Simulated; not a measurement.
# TaO, a composed functional: a self-consistent calculation at fixed positions

Program: an electronic-structure code (development build), plane waves with its own PAW datasets. The cell matches entry 9008732 of the Crystallography Open Database, at 1.040 times its volume per atom.

## Input

Lengths are in Å, energies in eV and positions fractional. Keys for the starting density, mixing and convergence are left out.

```yaml
crystal:
  lattice:
    - [0.0, 2.24032701, 2.24032701]
    - [2.24032701, 0.0, 2.24032701]
    - [2.24032701, 2.24032701, 0.0]
  atoms:
    - { symbol: Ta, position: [0.0, 0.0, 0.0] }
    - { symbol: O, position: [0.5, 0.5, 0.5] }
kpoints:
  mp_grid: { grid: [7, 7, 7], shift: [0.0, 0.0, 0.0] }
magnetization:
  spin_polarized: false
scf:
  occupations: { method: fermi_dirac, width: 0.0241 }
  lower_state_search: "off"
hamiltonian:
  pseudopotentials: { kind: paw }
  xc: { exchange: slater, correlation: lyp }
basis:
  ecutwfc: 420
```

## Result

- Free energy: -10133.4042 eV per cell, -5066.7021 eV per atom (its zero depends on the PAW datasets)
- Energy extrapolated to zero smearing: -10133.4020 eV per cell
- Valence electrons: 19
- k-points at the start of the run: 20
- Spin: not polarised

Electrons near each atom are the smooth valence density's integral over a sphere (radii in Å: Ta 1.40, O 0.95). The spheres may overlap, only waves up to 11 Å⁻¹ are summed, and the values aren't ionic charges.

| Atom | Electrons |
|---|---|
| Ta 1 | 11.43 |
| O 2 | 5.73 |

Long-wave Fourier components of the smooth valence density, as its integral over the cell times exp(-iG·r), in electrons:

| h k l | d, Å | Re | Im |
|---|---|---|---|
| 0 0 1 | 2.587 | 1.52 | 0.00 |
| 0 1 0 | 2.587 | 1.52 | 0.00 |
| 1 0 0 | 2.587 | 1.52 | 0.00 |
| 1 1 1 | 2.587 | 1.52 | 0.00 |
| 0 1 1 | 2.240 | 7.65 | 0.00 |
| 1 0 1 | 2.240 | 7.65 | 0.00 |
| 1 1 0 | 2.240 | 7.65 | 0.00 |
| 1 2 1 | 1.584 | 3.93 | 0.00 |
| 2 1 1 | 1.584 | 3.93 | 0.00 |
| 0 1 -1 | 1.584 | 3.93 | 0.00 |
| 1 0 -1 | 1.584 | 3.93 | 0.00 |
| 1 1 2 | 1.584 | 3.93 | 0.00 |
| 1 -1 0 | 1.584 | 3.93 | 0.00 |
| 0 1 2 | 1.351 | -0.43 | 0.00 |

This state isn't known to be the ground state.
